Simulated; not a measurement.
# O4Al2Rb2, r2SCAN: a self-consistent calculation at fixed positions

Program: an electronic-structure code (development build), plane waves with its own PAW datasets. The cell is strained, with displaced atoms. It was generated, and needn't be a real material.

## Input

Lengths are in Å, energies in eV and positions fractional. Keys for the starting density, mixing and convergence are left out.

```yaml
crystal:
  lattice:
    - [0.016919, 3.898821, 3.993877]
    - [3.958831, 0.038446, 3.972349]
    - [3.956013, 3.874475, 0.041265]
  atoms:
    - { symbol: O, position: [0.122551, 0.132936, 0.136854] }
    - { symbol: O, position: [0.620523, 0.129008, 0.127397] }
    - { symbol: O, position: [0.132078, 0.121747, 0.623704] }
    - { symbol: O, position: [0.127964, 0.619909, 0.13207] }
    - { symbol: Al, position: [0.992283, 0.012278, 0.002335] }
    - { symbol: Al, position: [0.24195, 0.247875, 0.248682] }
    - { symbol: Rb, position: [0.502265, 0.497833, 0.501668] }
    - { symbol: Rb, position: [0.754328, 0.755154, 0.747112] }
kpoints:
  mp_grid: { grid: [4, 4, 4], shift: [0.5, 0.5, 0.5] }
magnetization:
  spin_polarized: false
scf:
  occupations: { method: fermi_dirac }
  lower_state_search: "off"
hamiltonian:
  pseudopotentials: { kind: paw }
  xc: r2scan
basis:
  ecutwfc: 500
```

## Result

- Free energy: -9922.3116 eV per cell, -1240.2889 eV per atom (its zero depends on the PAW datasets)
- Energy extrapolated to zero smearing: -9922.3116 eV per cell
- Valence electrons: 48
- k-points at the start of the run: 32
- Spin: not polarised

Electrons near each atom are the smooth valence density's integral over a sphere (radii in Å: O 0.95, Al 1.40, Rb 1.40). The spheres may overlap, only waves up to 11 Å⁻¹ are summed, and the values aren't ionic charges.

| Atom | Electrons |
|---|---|
| O 1 | 5.94 |
| O 2 | 5.90 |
| O 3 | 5.90 |
| O 4 | 5.88 |
| Al 5 | 4.85 |
| Al 6 | 5.85 |
| Rb 7 | 7.47 |
| Rb 8 | 7.47 |

Long-wave Fourier components of the smooth valence density, as the integral over the cell of the density times exp(-iG·r), in electrons:

| h k l | d, Å | Re | Im |
|---|---|---|---|
| 1 1 1 | 4.570 | 2.54 | 3.32 |
| 1 0 0 | 4.544 | 2.98 | -3.21 |
| 0 1 0 | 4.510 | 2.89 | -3.56 |
| 0 0 1 | 4.506 | 2.36 | -3.55 |
| 1 1 0 | 3.962 | -0.40 | 0.26 |
| 0 1 1 | 3.949 | -0.98 | 0.07 |
| 1 0 1 | 3.867 | -0.53 | -0.09 |
| 1 2 1 | 2.804 | 8.18 | 0.29 |
| 1 0 -1 | 2.790 | 8.07 | 0.41 |
| 2 1 1 | 2.790 | 8.05 | -0.42 |
| 1 1 2 | 2.768 | 8.00 | 0.26 |
| 1 -1 0 | 2.758 | 7.93 | -0.03 |
| 0 1 -1 | 2.745 | 7.88 | -0.45 |
| 2 2 1 | 2.398 | -7.58 | 8.65 |

This state isn't known to be the ground state.
